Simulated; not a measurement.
# N2Sm4Se3, a composed functional: a self-consistent calculation at fixed positions

Program: an electronic-structure code (development build), plane waves with its own PAW datasets. The cell is a known structure type with other elements put in, then strained and with its atoms displaced. It was generated, and needn't be a real material.

## Input

Lengths are in Å, energies in eV and positions fractional. Keys for the starting density, mixing and convergence are left out.

```yaml
crystal:
  lattice:
    - [-0.079939, 4.059808, 0.024383]
    - [6.945833, -2.164443, -0.047538]
    - [0.170662, 1.978032, -8.057441]
  atoms:
    - { symbol: "N", position: [0.28003, 0.924114, 0.3688] }
    - { symbol: "N", position: [0.707865, 0.063161, 0.634834] }
    - { symbol: Sm, position: [0.290948, 0.721571, 0.138079] }
    - { symbol: Sm, position: [0.716887, 0.273209, 0.854054] }
    - { symbol: Se, position: [0.401578, 0.563786, 0.791049] }
    - { symbol: Se, position: [0.610075, 0.440904, 0.223275] }
    - { symbol: Se, position: [0.007816, 0.009906, 0.990806] }
    - { symbol: Sm, position: [0.138312, 0.874285, 0.641957] }
    - { symbol: Sm, position: [0.880856, 0.152471, 0.357594] }
kpoints:
  mp_grid: { grid: [5, 3, 3], shift: [0.5, 0.5, 0.0] }
magnetization:
  spin_polarized: false
scf:
  occupations: { method: fermi_dirac, width: 0.1004 }
  lower_state_search: "off"
hamiltonian:
  pseudopotentials: { kind: paw }
  xc: { exchange: { b88: 0.16, slater: 0.84 }, correlation: lda }
basis:
  ecutwfc: 420
```

## Result

- Free energy: -49348.8967 eV per cell, -5483.2107 eV per atom (its zero depends on the PAW datasets)
- Energy extrapolated to zero smearing: -49347.3294 eV per cell
- Valence electrons: 122
- k-points at the start of the run: 23
- Spin: not polarised

Electrons near each atom are the smooth valence density's integral over a sphere (radii in Å: N 1.02, Sm 1.40, Se 1.40). The spheres may overlap, only waves up to 11 Å⁻¹ are summed, and the values aren't ionic charges.

| Atom | Electrons |
|---|---|
| N 1 | 4.70 |
| N 2 | 4.76 |
| Sm 3 | 13.69 |
| Sm 4 | 13.72 |
| Se 5 | 15.09 |
| Se 6 | 15.11 |
| Se 7 | 15.13 |
| Sm 8 | 13.80 |
| Sm 9 | 13.70 |

Long-wave Fourier components of the smooth valence density, as its integral over the cell times exp(-iG·r), in electrons:

| h k l | d, Å | Re | Im |
|---|---|---|---|
| 0 0 1 | 8.068 | 15.0 | 1.09 |
| 0 1 0 | 6.899 | 9.27 | -1.72 |
| 0 1 1 | 5.325 | -12.9 | 3.56 |
| 0 1 -1 | 5.165 | -6.71 | -2.24 |
| 0 0 2 | 4.034 | -20.7 | 3.40 |
| 1 -1 0 | 3.840 | -1.72 | 0.65 |
| 1 -1 1 | 3.804 | 4.46 | 2.70 |
| 1 0 0 | 3.749 | 0.32 | -0.70 |
| 1 0 1 | 3.745 | 2.32 | -1.07 |
| 0 1 2 | 3.530 | 56.4 | -0.82 |
| 0 2 0 | 3.449 | 12.0 | -1.64 |
| 0 1 -2 | 3.437 | 2.60 | 1.98 |
| 0 2 1 | 3.208 | 3.85 | -0.95 |
| 1 -1 -1 | 3.206 | 11.3 | 0.83 |

This state isn't known to be the ground state.
